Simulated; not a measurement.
# Au4Se8Na4, a composed functional: a self-consistent calculation at fixed positions

Program: an electronic-structure code (development build), plane waves with its own PAW datasets. The cell is a known structure type with other elements put in, at an estimated volume, with no exact symmetry. It was generated, and needn't be a real material.

## Input

Lengths are in Å, energies in eV and positions fractional. Keys for the starting density, mixing and convergence are left out.

```yaml
crystal:
  lattice:
    - [7.10902888, 0.01707771, -0.00433015]
    - [0.02045523, 8.51601101, 0.00278125]
    - [-1.80020054, -0.0021601, 6.57491336]
  atoms:
    - { symbol: Au, position: [0.206405, 0.651037, 0.990191] }
    - { symbol: Au, position: [0.815696, 0.139976, 0.499397] }
    - { symbol: Au, position: [0.746262, 0.382745, 0.010982] }
    - { symbol: Au, position: [0.18314, 0.901508, 0.494886] }
    - { symbol: Se, position: [0.433424, 0.803853, 0.273686] }
    - { symbol: Se, position: [0.560128, 0.348907, 0.246369] }
    - { symbol: Se, position: [0.565022, 0.182364, 0.760879] }
    - { symbol: Se, position: [0.412895, 0.672341, 0.73323] }
    - { symbol: Na, position: [0.312058, 0.367128, 0.506343] }
    - { symbol: Na, position: [0.731884, 0.844506, 0.014361] }
    - { symbol: Na, position: [0.720035, 0.634923, 0.503468] }
    - { symbol: Na, position: [0.204481, 0.10643, 0.940682] }
    - { symbol: Se, position: [0.968501, 0.5644, 0.204291] }
    - { symbol: Se, position: [0.02637, 0.095333, 0.30619] }
    - { symbol: Se, position: [0.010489, 0.398897, 0.786856] }
    - { symbol: Se, position: [0.975897, 0.925305, 0.707635] }
kpoints:
  mp_grid: { grid: [3, 2, 3], shift: [0.0, 0.0, 0.0] }
magnetization:
  spin_polarized: false
scf:
  occupations: { method: fermi_dirac }
  lower_state_search: "off"
hamiltonian:
  pseudopotentials: { kind: paw }
  xc:
    exchange: { pbe: { weight: 1.0, kappa: 1.019, mu: 0.1957 } }
    correlation: pbe
basis:
  ecutwfc: 420
```

## Result

- Free energy: -102076.3949 eV per cell, -6379.7747 eV per atom (its zero depends on the PAW datasets)
- Energy extrapolated to zero smearing: -102076.3731 eV per cell
- Valence electrons: 240
- k-points at the start of the run: 10
- Spin: not polarised

Electrons near each atom are the smooth valence density's integral over a sphere (radii in Å: Au 1.40, Se 1.40, Na 1.40). The spheres may overlap, only waves up to 11 Å⁻¹ are summed, and the values aren't ionic charges.

| Atom | Electrons |
|---|---|
| Au 1 | 17.80 |
| Au 2 | 17.94 |
| Au 3 | 18.01 |
| Au 4 | 18.08 |
| Se 5 | 14.94 |
| Se 6 | 15.03 |
| Se 7 | 14.97 |
| Se 8 | 14.92 |
| Na 9 | 8.31 |
| Na 10 | 8.20 |
| Na 11 | 8.30 |
| Na 12 | 8.34 |
| Se 13 | 15.07 |
| Se 14 | 15.51 |
| Se 15 | 14.86 |
| Se 16 | 15.27 |

Long-wave Fourier components of the smooth valence density, as the integral over the cell of the density times exp(-iG·r), in electrons:

| h k l | d, Å | Re | Im |
|---|---|---|---|
| 0 1 0 | 8.516 | -2.43 | -2.20 |
| 1 0 0 | 6.856 | 19.6 | 0.77 |
| 0 0 1 | 6.574 | -4.43 | 2.68 |
| 1 0 -1 | 5.532 | -8.62 | 1.18 |
| 1 1 0 | 5.353 | 52.9 | -11.3 |
| 1 -1 0 | 5.328 | -23.1 | -5.06 |
| 0 1 1 | 5.205 | -33.5 | 10.2 |
| 0 1 -1 | 5.202 | -39.9 | -3.11 |
| 1 1 -1 | 4.646 | -4.82 | 3.82 |
| 1 -1 -1 | 4.632 | -15.2 | -6.35 |
| 0 2 0 | 4.258 | -8.91 | 1.06 |
| 1 0 1 | 4.220 | 3.19 | 5.80 |
| 1 1 1 | 3.786 | -37.5 | 4.65 |
| 1 -1 1 | 3.776 | -38.7 | -7.89 |

This state isn't known to be the ground state.
